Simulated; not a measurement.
# Si2LuPt2, PBE: a self-consistent calculation at fixed positions

Program: an electronic-structure code (development build), plane waves with its own PAW datasets. The cell is strained, with displaced atoms. It was generated, and needn't be a real material.

## Input

Lengths are in Å, energies in eV and positions fractional. Keys for the starting density, mixing and convergence are left out.

```yaml
crystal:
  lattice:
    - [-0.026918, 4.101751, -0.007906]
    - [4.174691, -0.026918, 0.127186]
    - [1.919551, 2.04701, -5.05257]
  atoms:
    - { symbol: Si, position: [0.344829, 0.438009, 0.247857] }
    - { symbol: Si, position: [0.619708, 0.670428, 0.762484] }
    - { symbol: Lu, position: [0.918801, 0.97957, 0.964906] }
    - { symbol: Pt, position: [0.731933, 0.211777, 0.482002] }
    - { symbol: Pt, position: [0.286241, 0.734311, 0.484161] }
kpoints:
  mp_grid: { grid: [5, 5, 4], shift: [0.0, 0.5, 0.5] }
magnetization:
  spin_polarized: false
scf:
  occupations: { method: fermi_dirac }
  lower_state_search: "off"
hamiltonian:
  pseudopotentials: { kind: paw }
  xc: pbe
basis:
  ecutwfc: 420
```

## Result

- Free energy: -41052.7683 eV per cell, -8210.5537 eV per atom (its zero depends on the PAW datasets)
- Energy extrapolated to zero smearing: -41052.7220 eV per cell
- Valence electrons: 69
- k-points at the start of the run: 50
- Spin: not polarised

Electrons near each atom are the smooth valence density's integral over a sphere (radii in Å: Si 1.40, Lu 1.40, Pt 1.40). The spheres may overlap, only waves up to 11 Å⁻¹ are summed, and the values aren't ionic charges.

| Atom | Electrons |
|---|---|
| Si 1 | 4.27 |
| Si 2 | 3.90 |
| Lu 3 | 22.89 |
| Pt 4 | 17.27 |
| Pt 5 | 17.40 |

Long-wave Fourier components of the smooth valence density, as its integral over the cell times exp(-iG·r), in electrons:

| h k l | d, Å | Re | Im |
|---|---|---|---|
| 0 0 1 | 5.105 | -8.60 | 1.50 |
| 0 1 0 | 3.944 | 18.6 | 3.85 |
| 1 0 1 | 3.810 | 16.1 | 13.0 |
| 1 0 0 | 3.802 | 10.1 | 9.50 |
| 0 1 1 | 3.780 | 13.8 | 7.01 |
| 1 -1 0 | 2.943 | -3.15 | 12.1 |
| 1 1 1 | 2.905 | -7.22 | 7.67 |
| 0 1 -1 | 2.718 | 15.7 | -1.86 |
| 1 0 2 | 2.623 | 6.46 | 12.3 |
| 1 0 -1 | 2.615 | 19.0 | 4.15 |
| 1 -1 1 | 2.601 | 31.6 | 6.69 |
| 1 1 0 | 2.569 | 30.1 | 11.3 |
| 0 1 2 | 2.562 | 15.0 | 8.55 |
| 0 0 2 | 2.553 | 30.5 | 10.6 |

This state isn't known to be the ground state.
